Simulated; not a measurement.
# Si2CeCo2, a composed functional: a self-consistent calculation at fixed positions

Program: an electronic-structure code (development build), plane waves with its own PAW datasets. The cell matches entry 1540263 of the Crystallography Open Database, at 1.029 times its volume per atom.

## Input

Lengths are in Å, energies in eV and positions fractional. Keys for the starting density, mixing and convergence are left out.

```yaml
crystal:
  lattice:
    - [-1.99906618, 1.99906618, 4.93708768]
    - [1.99906618, -1.99906618, 4.93708768]
    - [1.99906618, 1.99906618, -4.93708768]
  atoms:
    - { symbol: Si, position: [0.377, 0.377, 0.0] }
    - { symbol: Si, position: [0.623, 0.623, 0.0] }
    - { symbol: Ce, position: [0.0, 0.0, 0.0] }
    - { symbol: Co, position: [0.75, 0.25, 0.5] }
    - { symbol: Co, position: [0.25, 0.75, 0.5] }
kpoints:
  mp_grid: { grid: [5, 5, 6], shift: [0.0, 0.0, 0.5] }
magnetization:
  spin_polarized: false
scf:
  occupations: { method: fermi_dirac }
  lower_state_search: "off"
hamiltonian:
  pseudopotentials: { kind: paw }
  xc:
    exchange: { pbe: { weight: 1.0, kappa: 0.741, mu: 0.1794 } }
    correlation: pbe
basis:
  ecutwfc: 420
```

## Result

- Free energy: -18014.5656 eV per cell, -3602.9131 eV per atom (its zero depends on the PAW datasets)
- Energy extrapolated to zero smearing: -18014.4530 eV per cell
- Valence electrons: 54
- k-points at the start of the run: 45
- Spin: not polarised

Electrons near each atom are the smooth valence density's integral over a sphere (radii in Å: Si 1.40, Ce 1.40, Co 1.39). The spheres may overlap, only waves up to 11 Å⁻¹ are summed, and the values aren't ionic charges.

| Atom | Electrons |
|---|---|
| Si 1 | 3.69 |
| Si 2 | 3.69 |
| Ce 3 | 9.37 |
| Co 4 | 16.83 |
| Co 5 | 16.83 |

Long-wave Fourier components of the smooth valence density, as its integral over the cell times exp(-iG·r), in electrons:

| h k l | d, Å | Re | Im |
|---|---|---|---|
| 1 1 -1 | 4.937 | -21.9 | 0.00 |
| 0 1 0 | 3.706 | 3.69 | 0.00 |
| 0 1 -1 | 3.706 | 3.69 | 0.00 |
| 1 0 0 | 3.706 | 3.69 | 0.00 |
| 1 0 -1 | 3.706 | 3.69 | 0.00 |
| 0 0 1 | 2.827 | -18.6 | 0.00 |
| 1 -1 0 | 2.827 | -18.6 | 0.00 |
| 1 2 -2 | 2.541 | 4.01 | 0.00 |
| 1 2 -1 | 2.541 | 4.01 | 0.00 |
| 2 1 -2 | 2.541 | 4.01 | 0.00 |
| 2 1 -1 | 2.541 | 4.01 | 0.00 |
| 2 2 -2 | 2.469 | 24.3 | 0.00 |
| 0 2 -1 | 2.453 | 25.3 | 0.00 |
| 1 1 0 | 2.453 | 25.3 | 0.00 |

This state isn't known to be the ground state.
